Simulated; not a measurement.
# Rh4Hf4, PBE: a self-consistent calculation at fixed positions

Program: an electronic-structure code (development build), plane waves with its own PAW datasets. The cell is strained, with displaced atoms. It was generated, and needn't be a real material.

## Input

Lengths are in Å, energies in eV and positions fractional. Keys for the starting density, mixing and convergence are left out.

```yaml
crystal:
  lattice:
    - [3.336128, 3.329016, -3.323888]
    - [-3.359415, 3.364503, 3.336088]
    - [3.33814, -0.005544, 3.320356]
  atoms:
    - { symbol: Rh, position: [0.275736, 0.266832, 0.477888] }
    - { symbol: Rh, position: [0.755861, 0.701741, 0.529887] }
    - { symbol: Rh, position: [0.470931, 0.935053, 0.949631] }
    - { symbol: Rh, position: [0.992743, 0.515076, 0.996433] }
    - { symbol: Hf, position: [0.98857, 0.007076, 0.978678] }
    - { symbol: Hf, position: [0.502442, 0.516898, 0.984074] }
    - { symbol: Hf, position: [0.727327, 0.281683, 0.51265] }
    - { symbol: Hf, position: [0.239122, 0.715352, 0.470989] }
kpoints:
  mp_grid: { grid: [4, 4, 4], shift: [0.5, 0.0, 0.5] }
magnetization:
  spin_polarized: false
scf:
  occupations: { method: fermi_dirac }
  lower_state_search: "off"
hamiltonian:
  pseudopotentials: { kind: paw }
  xc: pbe
basis:
  ecutwfc: 420
```

## Result

- Free energy: -88502.3391 eV per cell, -11062.7924 eV per atom (its zero depends on the PAW datasets)
- Energy extrapolated to zero smearing: -88502.2315 eV per cell
- Valence electrons: 172
- k-points at the start of the run: 32
- Spin: not polarised

Electrons near each atom are the smooth valence density's integral over a sphere (radii in Å: Rh 1.40, Hf 1.40). The spheres may overlap, only waves up to 11 Å⁻¹ are summed, and the values aren't ionic charges.

| Atom | Electrons |
|---|---|
| Rh 1 | 16.35 |
| Rh 2 | 16.51 |
| Rh 3 | 16.37 |
| Rh 4 | 16.35 |
| Hf 5 | 23.82 |
| Hf 6 | 24.13 |
| Hf 7 | 24.12 |
| Hf 8 | 24.02 |

Long-wave Fourier components of the smooth valence density, as its integral over the cell times exp(-iG·r), in electrons:

| h k l | d, Å | Re | Im |
|---|---|---|---|
| 0 1 0 | 5.480 | -16.4 | 7.98 |
| 1 0 0 | 5.442 | -3.37 | -0.03 |
| 1 -1 0 | 4.722 | 0.91 | -3.86 |
| 0 0 1 | 4.708 | -0.20 | 8.22 |
| 0 1 -1 | 3.580 | 11.9 | 4.08 |
| 1 0 1 | 3.563 | -4.95 | -2.96 |
| 0 1 1 | 3.562 | 10.6 | 11.7 |
| 1 0 -1 | 3.558 | 12.0 | 2.90 |
| 1 1 0 | 3.347 | 29.4 | -3.52 |
| 1 -1 1 | 3.343 | 27.7 | 15.6 |
| 1 -1 -1 | 3.325 | 26.9 | 9.78 |
| 1 -2 0 | 2.857 | 9.79 | 11.2 |
| 2 -1 0 | 2.840 | 10.6 | 0.86 |
| 0 2 0 | 2.740 | 1.03 | -3.60 |

This state isn't known to be the ground state.
